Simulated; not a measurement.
# Ca2Au4Ge4, r2SCAN: a self-consistent calculation at fixed positions

Program: an electronic-structure code (development build), plane waves with its own PAW datasets. The cell is a known structure type with other elements put in, at an estimated volume, with no exact symmetry. It was generated, and needn't be a real material.

## Input

Lengths are in Å, energies in eV and positions fractional. Keys for the starting density, mixing and convergence are left out.

```yaml
crystal:
  lattice:
    - [-2.30545605, 6.68036025, 5.08731677]
    - [4.54473005, -0.03875461, 0.02168721]
    - [2.22794683, 2.22421145, -5.11753567]
  atoms:
    - { symbol: Ca, position: [0.99231, 0.982498, 0.993443] }
    - { symbol: Ca, position: [0.499461, 0.02261, 0.458752] }
    - { symbol: Au, position: [0.375131, 0.261017, 0.829565] }
    - { symbol: Au, position: [0.856927, 0.322378, 0.31666] }
    - { symbol: Au, position: [0.13139, 0.798817, 0.585233] }
    - { symbol: Au, position: [0.625985, 0.729248, 0.155357] }
    - { symbol: Ge, position: [0.21369, 0.37606, 0.431945] }
    - { symbol: Ge, position: [0.691631, 0.32906, 0.937751] }
    - { symbol: Ge, position: [0.284057, 0.573367, 0.045658] }
    - { symbol: Ge, position: [0.781758, 0.587658, 0.544695] }
kpoints:
  mp_grid: { grid: [3, 4, 4], shift: [0.5, 0.5, 0.0] }
magnetization:
  spin_polarized: false
scf:
  occupations: { method: fermi_dirac }
  lower_state_search: "off"
hamiltonian:
  pseudopotentials: { kind: paw }
  xc: r2scan
basis:
  ecutwfc: 500
```

## Result

- Free energy: -73511.8183 eV per cell, -7351.1818 eV per atom (its zero depends on the PAW datasets)
- Energy extrapolated to zero smearing: -73511.7668 eV per cell
- Valence electrons: 152
- k-points at the start of the run: 24
- Spin: not polarised

Electrons near each atom are the smooth valence density's integral over a sphere (radii in Å: Ca 1.40, Au 1.40, Ge 1.40). The spheres may overlap, only waves up to 11 Å⁻¹ are summed, and the values aren't ionic charges.

| Atom | Electrons |
|---|---|
| Ca 1 | 8.32 |
| Ca 2 | 8.39 |
| Au 3 | 18.02 |
| Au 4 | 18.08 |
| Au 5 | 17.94 |
| Au 6 | 18.09 |
| Ge 7 | 13.32 |
| Ge 8 | 13.32 |
| Ge 9 | 13.04 |
| Ge 10 | 13.31 |

Long-wave Fourier components of the smooth valence density, as its integral over the cell times exp(-iG·r), in electrons:

| h k l | d, Å | Re | Im |
|---|---|---|---|
| 1 0 0 | 8.146 | -3.89 | 0.82 |
| 0 0 1 | 5.435 | -3.32 | -7.97 |
| 1 0 -1 | 5.121 | -41.8 | 8.04 |
| 0 1 0 | 4.168 | -24.3 | -6.40 |
| 1 -1 -1 | 4.139 | -19.3 | 6.52 |
| 1 0 1 | 4.093 | -0.98 | 1.27 |
| 2 0 0 | 4.073 | -29.7 | -3.04 |
| 1 -1 0 | 4.006 | 0.89 | -10.2 |
| 0 1 1 | 3.940 | 4.95 | 2.07 |
| 2 0 -1 | 3.712 | 7.18 | 1.78 |
| 2 -1 -1 | 3.482 | 5.95 | 3.87 |
| 1 1 0 | 3.472 | 1.80 | -0.12 |
| 2 -1 0 | 3.208 | 4.12 | -13.6 |
| 1 1 1 | 3.153 | -1.15 | 13.0 |

This state isn't known to be the ground state.
